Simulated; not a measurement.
# ZnBi2Ga4, PBE: a self-consistent calculation at fixed positions

Program: an electronic-structure code (development build), plane waves with its own PAW datasets. The cell is a known structure type with other elements put in, at an estimated volume. It was generated, and needn't be a real material.

## Input

Lengths are in Å, energies in eV and positions fractional. Keys for the starting density, mixing and convergence are left out.

```yaml
crystal:
  lattice:
    - [1.917246, 3.320764, 0.0]
    - [-1.917246, 3.320764, 0.0]
    - [0.0, -2.213843, 12.065923]
  atoms:
    - { symbol: Zn, position: [0.0, 0.0, 0.0] }
    - { symbol: Bi, position: [0.4249, 0.4249, 0.2747] }
    - { symbol: Bi, position: [0.5751, 0.5751, 0.7253] }
    - { symbol: Ga, position: [0.1333, 0.1333, 0.3999] }
    - { symbol: Ga, position: [0.8667, 0.8667, 0.6001] }
    - { symbol: Ga, position: [0.2944, 0.2944, 0.8832] }
    - { symbol: Ga, position: [0.7056, 0.7056, 0.1168] }
kpoints:
  mp_grid: { grid: [5, 5, 2], shift: [0.0, 0.0, 0.0] }
magnetization:
  spin_polarized: false
scf:
  occupations: { method: fermi_dirac }
  lower_state_search: "off"
hamiltonian:
  pseudopotentials: { kind: paw }
  xc: pbe
basis:
  ecutwfc: 420
```

## Result

- Free energy: -43242.0560 eV per cell, -6177.4366 eV per atom (its zero depends on the PAW datasets)
- Energy extrapolated to zero smearing: -43242.0005 eV per cell
- Valence electrons: 94
- k-points at the start of the run: 18
- Spin: not polarised

Electrons near each atom are the smooth valence density's integral over a sphere (radii in Å: Zn 1.40, Bi 1.40, Ga 1.40). The spheres may overlap, only waves up to 11 Å⁻¹ are summed, and the values aren't ionic charges.

| Atom | Electrons |
|---|---|
| Zn 1 | 11.35 |
| Bi 2 | 13.03 |
| Bi 3 | 13.03 |
| Ga 4 | 11.99 |
| Ga 5 | 11.99 |
| Ga 6 | 11.98 |
| Ga 7 | 11.98 |

Long-wave Fourier components of the smooth valence density, as its integral over the cell times exp(-iG·r), in electrons:

| h k l | d, Å | Re | Im |
|---|---|---|---|
| 0 0 1 | 12.066 | 5.58 | 0.00 |
| 0 0 2 | 6.033 | -3.39 | 0.00 |
| 0 0 3 | 4.022 | 13.0 | 0.00 |
| 1 0 0 | 3.307 | 0.84 | 0.00 |
| 0 1 0 | 3.307 | 0.84 | 0.00 |
| 1 1 -1 | 3.307 | 0.84 | 0.00 |
| 0 1 -1 | 3.266 | 0.88 | 0.00 |
| 1 0 -1 | 3.266 | 0.88 | 0.00 |
| 1 1 0 | 3.266 | 0.88 | 0.00 |
| 0 1 1 | 3.118 | -6.51 | 0.00 |
| 1 0 1 | 3.118 | -6.51 | 0.00 |
| 1 1 -2 | 3.118 | -6.52 | 0.00 |
| 0 1 -2 | 3.018 | -7.30 | 0.00 |
| 1 0 -2 | 3.018 | -7.30 | 0.00 |

This state isn't known to be the ground state.
